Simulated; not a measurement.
# CoTl, r2SCAN: a self-consistent calculation at fixed positions

Program: an electronic-structure code (development build), plane waves with its own PAW datasets. The system is an isolated atom, molecule or cluster in a periodic box.

## Input

Lengths are in Å, energies in eV and positions fractional. Keys for the starting density, mixing and convergence are left out.

```yaml
crystal:
  lattice:
    - [11.073595, 0.0, 0.0]
    - [0.0, 12.516882, 0.0]
    - [0.0, 0.0, 12.847819]
  atoms:
    - { symbol: Co, position: [0.569161, 0.419195, 0.338458] }
    - { symbol: Tl, position: [0.650257, 0.340553, 0.541184] }
kpoints:
  mp_grid: { grid: [1, 1, 1], shift: [0.0, 0.0, 0.0] }
magnetization:
  spin_polarized: false
scf:
  occupations: { method: fermi_dirac, width: 0.0509 }
  lower_state_search: "off"
hamiltonian:
  pseudopotentials: { kind: paw }
  xc: r2scan
basis:
  ecutwfc: 500
```

## Result

- Free energy: -16582.8062 eV per cell, -8291.4031 eV per atom (its zero depends on the PAW datasets)
- Energy extrapolated to zero smearing: -16582.7365 eV per cell
- Valence electrons: 30
- k-points at the start of the run: 1
- Spin: not polarised

Electrons near each atom are the smooth valence density's integral over a sphere (radii in Å: Co 1.39, Tl 1.40). The spheres may overlap, only waves up to 11 Å⁻¹ are summed, and the values aren't ionic charges.

| Atom | Electrons |
|---|---|
| Co 1 | 15.89 |
| Tl 2 | 11.14 |

Long-wave Fourier components of the smooth valence density, as its integral over the cell times exp(-iG·r), in electrons:

| h k l | d, Å | Re | Im |
|---|---|---|---|
| 0 0 1 | 12.848 | -20.8 | -11.1 |
| 0 1 0 | 12.517 | -21.3 | -18.5 |
| 1 0 0 | 11.074 | -22.3 | 16.9 |
| 0 1 1 | 8.966 | 9.54 | 24.4 |
| 0 1 -1 | 8.966 | 18.0 | 3.25 |
| 1 0 1 | 8.388 | 17.9 | -1.93 |
| 1 0 -1 | 8.388 | 11.1 | -23.6 |
| 1 1 0 | 8.294 | 28.0 | 1.87 |
| 1 -1 0 | 8.294 | 5.28 | -24.1 |
| 1 1 1 | 6.968 | -18.5 | -11.9 |
| 1 1 -1 | 6.968 | -20.1 | 9.39 |
| 1 -1 1 | 6.968 | -9.38 | 7.89 |
| 1 -1 -1 | 6.968 | 7.32 | 26.0 |
| 0 0 2 | 6.424 | 2.51 | 8.85 |

This state isn't known to be the ground state.
